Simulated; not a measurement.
# PdMn3NC4H4, a composed functional: a self-consistent calculation at fixed positions

Program: an electronic-structure code (development build), plane waves with its own PAW datasets. The cell is a stack of two films. It was generated, and needn't be a real material.

## Input

Lengths are in Å, energies in eV and positions fractional. Keys for the starting density, mixing and convergence are left out.

```yaml
crystal:
  lattice:
    - [4.121616, -0.016037, 0.052812]
    - [-0.176333, 4.10199, -0.043397]
    - [0.143662, -0.112631, 11.135637]
  atoms:
    - { symbol: Pd, position: [0.15005, 0.515173, 0.100381] }
    - { symbol: Mn, position: [0.622234, 0.995297, 0.091234] }
    - { symbol: Mn, position: [0.133893, 0.963523, 0.271183] }
    - { symbol: Mn, position: [0.64499, 0.461245, 0.26275] }
    - { symbol: "N", position: [0.625884, 0.988314, 0.26716] }
    - { symbol: C, position: [0.417638, 0.301645, 0.952265] }
    - { symbol: C, position: [0.54592, 0.167203, 0.444805] }
    - { symbol: C, position: [0.020233, 0.670233, 0.661249] }
    - { symbol: C, position: [0.86972, 0.81676, 0.722632] }
    - { symbol: H, position: [0.2275, 0.448093, 0.894529] }
    - { symbol: H, position: [0.665428, 0.028478, 0.510029] }
    - { symbol: H, position: [0.161124, 0.527593, 0.597009] }
    - { symbol: H, position: [0.72801, 0.930134, 0.800257] }
kpoints:
  mp_grid: { grid: [5, 5, 2], shift: [0.0, 0.0, 0.0] }
magnetization:
  spin_polarized: false
scf:
  occupations: { method: fermi_dirac }
  lower_state_search: "off"
hamiltonian:
  pseudopotentials: { kind: paw }
  xc: { exchange: r2scan, correlation: pbe }
basis:
  ecutwfc: 500
```

## Result

- Free energy: -20133.9538 eV per cell, -1548.7657 eV per atom (its zero depends on the PAW datasets)
- Energy extrapolated to zero smearing: -20133.7777 eV per cell
- Valence electrons: 88
- k-points at the start of the run: 26
- Spin: not polarised

Electrons near each atom are the smooth valence density's integral over a sphere (radii in Å: Pd 1.40, Mn 1.40, N 1.02, C 1.06, H 0.66). The spheres may overlap, only waves up to 11 Å⁻¹ are summed, and the values aren't ionic charges.

| Atom | Electrons |
|---|---|
| Pd 1 | 17.27 |
| Mn 2 | 14.35 |
| Mn 3 | 14.34 |
| Mn 4 | 14.48 |
| N 5 | 4.92 |
| C 6 | 3.47 |
| C 7 | 3.44 |
| C 8 | 4.81 |
| C 9 | 4.77 |
| H 10 | 0.72 |
| H 11 | 0.88 |
| H 12 | 0.83 |
| H 13 | 0.77 |

Long-wave Fourier components of the smooth valence density, as its integral over the cell times exp(-iG·r), in electrons:

| h k l | d, Å | Re | Im |
|---|---|---|---|
| 0 0 1 | 11.131 | 19.3 | -42.8 |
| 0 0 2 | 5.566 | -18.7 | -20.3 |
| 1 0 0 | 4.116 | -2.82 | 1.49 |
| 0 1 0 | 4.101 | 2.27 | 1.90 |
| 1 0 1 | 3.892 | -2.32 | 2.09 |
| 0 1 -1 | 3.873 | -0.15 | 2.02 |
| 1 0 -1 | 3.830 | -2.61 | -11.4 |
| 0 1 1 | 3.823 | -8.20 | -4.06 |
| 0 0 3 | 3.710 | 5.55 | -0.14 |
| 1 0 2 | 3.349 | -7.73 | -11.2 |
| 0 1 -2 | 3.333 | -9.89 | -11.9 |
| 1 0 -2 | 3.271 | -3.51 | -0.10 |
| 0 1 2 | 3.270 | 4.09 | -1.80 |
| 1 -1 0 | 2.975 | -7.58 | -3.87 |

This state isn't known to be the ground state.
